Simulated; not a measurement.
# Ba2YCu3O7, PBE: a self-consistent calculation at fixed positions

Program: an electronic-structure code (development build), plane waves with its own PAW datasets. The cell is strained, with displaced atoms. It was generated, and needn't be a real material.

## Input

Lengths are in Å, energies in eV and positions fractional. Keys for the starting density, mixing and convergence are left out.

```yaml
crystal:
  lattice:
    - [3.682712, -0.021981, -0.003331]
    - [-0.022375, 3.929282, -0.02018]
    - [-0.010161, -0.060478, 11.78341]
  atoms:
    - { symbol: Ba, position: [0.483505, 0.486929, 0.201206] }
    - { symbol: Ba, position: [0.533702, 0.504322, 0.813728] }
    - { symbol: "Y", position: [0.507501, 0.485072, 0.507866] }
    - { symbol: Cu, position: [0.988689, 0.016777, 0.999542] }
    - { symbol: Cu, position: [0.993568, 0.026315, 0.346444] }
    - { symbol: Cu, position: [0.930322, 0.978716, 0.643067] }
    - { symbol: O, position: [0.994194, 0.988009, 0.155783] }
    - { symbol: O, position: [0.044515, 0.991925, 0.828256] }
    - { symbol: O, position: [0.465245, 0.933142, 0.380772] }
    - { symbol: O, position: [0.497456, 0.003859, 0.627171] }
    - { symbol: O, position: [0.014775, 0.523107, 0.373784] }
    - { symbol: O, position: [0.014135, 0.508372, 0.622268] }
    - { symbol: O, position: [0.994547, 0.547582, 0.011676] }
kpoints:
  mp_grid: { grid: [5, 5, 2], shift: [0.5, 0.5, 0.0] }
magnetization:
  spin_polarized: false
scf:
  occupations: { method: fermi_dirac }
  lower_state_search: "off"
hamiltonian:
  pseudopotentials: { kind: paw }
  xc: pbe
basis:
  ecutwfc: 420
```

## Result

- Free energy: -39599.1299 eV per cell, -3046.0869 eV per atom (its zero depends on the PAW datasets)
- Energy extrapolated to zero smearing: -39599.0367 eV per cell
- Valence electrons: 130
- k-points at the start of the run: 26
- Spin: not polarised

Electrons near each atom are the smooth valence density's integral over a sphere (radii in Å: Ba 1.40, Y 1.40, Cu 1.40, O 0.95). The spheres may overlap, only waves up to 11 Å⁻¹ are summed, and the values aren't ionic charges.

| Atom | Electrons |
|---|---|
| Ba 1 | 7.48 |
| Ba 2 | 7.45 |
| Y 3 | 8.99 |
| Cu 4 | 19.12 |
| Cu 5 | 19.24 |
| Cu 6 | 19.94 |
| O 7 | 5.62 |
| O 8 | 5.61 |
| O 9 | 5.69 |
| O 10 | 5.87 |
| O 11 | 5.68 |
| O 12 | 5.72 |
| O 13 | 5.58 |

Long-wave Fourier components of the smooth valence density, as its integral over the cell times exp(-iG·r), in electrons:

| h k l | d, Å | Re | Im |
|---|---|---|---|
| 0 0 1 | 11.783 | -12.3 | -0.49 |
| 0 0 2 | 5.891 | 5.57 | -1.73 |
| 0 1 0 | 3.929 | 35.2 | 2.05 |
| 0 0 3 | 3.928 | 38.9 | 2.45 |
| 0 1 -1 | 3.739 | 3.06 | -1.73 |
| 0 1 1 | 3.716 | -1.37 | -0.73 |
| 1 0 0 | 3.683 | 44.4 | 6.08 |
| 1 0 -1 | 3.517 | 16.2 | 0.06 |
| 1 0 1 | 3.513 | 5.67 | -4.68 |
| 0 1 -2 | 3.284 | -3.95 | 0.47 |
| 0 1 2 | 3.253 | -0.37 | -0.91 |
| 1 0 -2 | 3.125 | -0.16 | 0.36 |
| 1 0 2 | 3.120 | 13.7 | 0.02 |
| 0 0 4 | 2.946 | -21.7 | -6.07 |

This state isn't known to be the ground state.
